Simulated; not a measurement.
# GaTb3, a composed functional: a self-consistent calculation at fixed positions

Program: an electronic-structure code (development build), plane waves with its own PAW datasets. The cell is a known structure type with other elements put in, then strained and with its atoms displaced. It was generated, and needn't be a real material.

## Input

Lengths are in Å, energies in eV and positions fractional. Keys for the starting density, mixing and convergence are left out.

```yaml
crystal:
  lattice:
    - [4.693043, 0.0148, -0.008274]
    - [0.0148, 4.507891, 0.028756]
    - [-0.008274, 0.028756, 4.594152]
  atoms:
    - { symbol: Ga, position: [0.985967, 0.009884, 0.998702] }
    - { symbol: Tb, position: [0.99014, 0.497035, 0.483375] }
    - { symbol: Tb, position: [0.494393, 0.017528, 0.490328] }
    - { symbol: Tb, position: [0.473323, 0.512656, 0.979284] }
kpoints:
  mp_grid: { grid: [4, 4, 4], shift: [0.5, 0.0, 0.0] }
magnetization:
  spin_polarized: false
scf:
  occupations: { method: gaussian, width: 0.1003 }
hamiltonian:
  pseudopotentials: { kind: paw }
  xc: { exchange: r2scan, correlation: pbesol }
basis:
  ecutwfc: 500
```

## Result

- Free energy: -33684.3759 eV per cell, -8421.0940 eV per atom (its zero depends on the PAW datasets)
- Energy extrapolated to zero smearing: -33684.3469 eV per cell
- Valence electrons: 70
- k-points at the start of the run: 32
- Spin: not polarised

Electrons near each atom are the smooth valence density's integral over a sphere (radii in Å: Ga 1.40, Tb 1.40). The spheres may overlap, only waves up to 11 Å⁻¹ are summed, and the values aren't ionic charges.

| Atom | Electrons |
|---|---|
| Ga 1 | 12.07 |
| Tb 2 | 16.92 |
| Tb 3 | 16.93 |
| Tb 4 | 16.93 |

Long-wave Fourier components of the smooth valence density, as its integral over the cell times exp(-iG·r), in electrons:

| h k l | d, Å | Re | Im |
|---|---|---|---|
| 1 0 0 | 4.693 | -3.79 | -1.14 |
| 0 0 1 | 4.594 | -3.89 | -0.44 |
| 0 1 0 | 4.508 | -3.88 | -1.42 |
| 1 0 -1 | 3.289 | -2.67 | 0.52 |
| 1 0 1 | 3.277 | -2.03 | -3.52 |
| 1 1 0 | 3.261 | -2.61 | 1.26 |
| 1 -1 0 | 3.240 | -2.94 | 2.12 |
| 0 1 1 | 3.238 | -2.70 | 0.96 |
| 0 1 -1 | 3.197 | -2.17 | 2.86 |
| 1 1 1 | 2.668 | 39.4 | 4.33 |
| 1 -1 -1 | 2.663 | 39.6 | 2.66 |
| 1 1 -1 | 2.651 | 39.5 | -1.95 |
| 1 -1 1 | 2.634 | 38.2 | 8.76 |
| 2 0 0 | 2.346 | 34.9 | 6.23 |

This state isn't known to be the ground state.
